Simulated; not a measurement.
# Pd2LaAl3, PBE: a self-consistent calculation at fixed positions

Program: an electronic-structure code (development build), plane waves with its own PAW datasets. The cell is strained, with displaced atoms. It was generated, and needn't be a real material.

## Input

Lengths are in Å, energies in eV and positions fractional. Keys for the starting density, mixing and convergence are left out.

```yaml
crystal:
  lattice:
    - [5.443049, 0.007458, -0.013544]
    - [-2.715065, 4.723032, 0.01434]
    - [-0.010393, 0.006706, 4.189053]
  atoms:
    - { symbol: Pd, position: [0.330232, 0.693086, 0.021838] }
    - { symbol: Pd, position: [0.66341, 0.327089, 0.938028] }
    - { symbol: La, position: [0.023389, 0.066615, 0.001088] }
    - { symbol: Al, position: [0.493641, 0.984796, 0.472877] }
    - { symbol: Al, position: [0.44965, 0.479463, 0.504585] }
    - { symbol: Al, position: [0.937035, 0.449716, 0.465046] }
kpoints:
  mp_grid: { grid: [4, 4, 4], shift: [0.0, 0.0, 0.0] }
magnetization:
  spin_polarized: false
scf:
  occupations: { method: tetrahedron }
hamiltonian:
  pseudopotentials: { kind: paw }
  xc: pbe
basis:
  ecutwfc: 420
```

## Result

- Free energy: -21812.0130 eV per cell, -3635.3355 eV per atom (its zero depends on the PAW datasets)
- Valence electrons: 56
- k-points at the start of the run: 36
- Spin: not polarised

Electrons near each atom are the smooth valence density's integral over a sphere (radii in Å: Pd 1.40, La 1.40, Al 1.40). The spheres may overlap, only waves up to 11 Å⁻¹ are summed, and the values aren't ionic charges.

| Atom | Electrons |
|---|---|
| Pd 1 | 17.53 |
| Pd 2 | 17.59 |
| La 3 | 8.31 |
| Al 4 | 2.48 |
| Al 5 | 2.34 |
| Al 6 | 2.46 |

Long-wave Fourier components of the smooth valence density, as the integral over the cell of the density times exp(-iG·r), in electrons:

| h k l | d, Å | Re | Im |
|---|---|---|---|
| 0 1 0 | 4.727 | -7.29 | -2.71 |
| 1 0 0 | 4.723 | -9.66 | -1.28 |
| 1 -1 0 | 4.711 | -12.3 | 0.75 |
| 0 0 1 | 4.189 | 29.8 | 2.95 |
| 0 1 1 | 3.140 | 0.75 | -1.73 |
| 1 -1 -1 | 3.140 | -14.0 | 1.57 |
| 1 0 -1 | 3.138 | -1.26 | 0.07 |
| 0 1 -1 | 3.130 | -10.5 | 1.45 |
| 1 0 1 | 3.130 | -12.0 | -3.19 |
| 1 -1 1 | 3.121 | -3.55 | -0.50 |
| 1 1 0 | 2.730 | 23.9 | -2.87 |
| 1 -2 0 | 2.724 | 22.9 | 5.11 |
| 2 -1 0 | 2.721 | 24.2 | 2.25 |
| 0 2 0 | 2.363 | -10.5 | -0.17 |

This state isn't known to be the ground state.
